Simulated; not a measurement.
# Rh4Tb2, PBE: a self-consistent calculation at fixed positions

Program: an electronic-structure code (development build), plane waves with its own PAW datasets. The cell is strained, with displaced atoms. It was generated, and needn't be a real material.

## Input

Lengths are in Å, energies in eV and positions fractional. Keys for the starting density, mixing and convergence are left out.

```yaml
crystal:
  lattice:
    - [-0.004082, 3.744989, 3.56166]
    - [3.755938, -0.037796, 3.595374]
    - [3.711791, 3.734556, 0.006351]
  atoms:
    - { symbol: Rh, position: [0.654538, 0.646691, 0.605872] }
    - { symbol: Rh, position: [0.108869, 0.653225, 0.657648] }
    - { symbol: Rh, position: [0.590075, 0.608295, 0.155314] }
    - { symbol: Rh, position: [0.626551, 0.081703, 0.641265] }
    - { symbol: Tb, position: [0.013337, 0.96715, 0.035998] }
    - { symbol: Tb, position: [0.261812, 0.284532, 0.22912] }
kpoints:
  mp_grid: { grid: [4, 4, 4], shift: [0.0, 0.0, 0.0] }
magnetization:
  spin_polarized: true
scf:
  occupations: { method: tetrahedron }
hamiltonian:
  pseudopotentials: { kind: paw }
  xc: pbe
basis:
  ecutwfc: 420
```

## Result

- Free energy: -45501.6960 eV per cell, -7583.6160 eV per atom (its zero depends on the PAW datasets)
- Valence electrons: 106
- k-points at the start of the run: 36
- Spin: collinear
- Total spin moment of the cell: about 12.1 μB

Electrons near each atom are the smooth valence density's integral over a sphere (radii in Å: Rh 1.40, Tb 1.40). The spheres may overlap, only waves up to 11 Å⁻¹ are summed, and the values aren't ionic charges. The spin moments are the program's own, from other spheres that don't overlap.

| Atom | Electrons | Spin moment, μB |
|---|---|---|
| Rh 1 | 16.67 | 0.01 |
| Rh 2 | 16.57 | 0.01 |
| Rh 3 | 16.57 | 0.01 |
| Rh 4 | 16.65 | 0.01 |
| Tb 5 | 17.00 | 5.90 |
| Tb 6 | 16.96 | 5.89 |

Long-wave Fourier components of the smooth valence density, as its integral over the cell times exp(-iG·r), in electrons:

| h k l | d, Å | Re | Im |
|---|---|---|---|
| 0 1 0 | 4.302 | -3.54 | 12.5 |
| 1 0 0 | 4.249 | -4.58 | 3.76 |
| 1 1 1 | 4.245 | 0.10 | -7.87 |
| 0 0 1 | 4.235 | -2.91 | 1.27 |
| 1 0 1 | 3.758 | -1.91 | -4.84 |
| 0 1 1 | 3.736 | -5.87 | 1.59 |
| 1 1 0 | 3.575 | -1.73 | 6.17 |
| 1 -1 0 | 2.667 | 20.9 | -0.84 |
| 1 1 2 | 2.633 | 18.9 | -6.24 |
| 0 1 -1 | 2.600 | 19.4 | -7.50 |
| 1 2 1 | 2.597 | 19.6 | -5.43 |
| 2 1 1 | 2.581 | 19.8 | 5.60 |
| 1 0 -1 | 2.569 | 20.4 | -9.08 |
| 1 -1 1 | 2.269 | 18.4 | -26.3 |

This state isn't known to be the ground state. An open f shell has many self-consistent states, and a run often ends in a higher one.
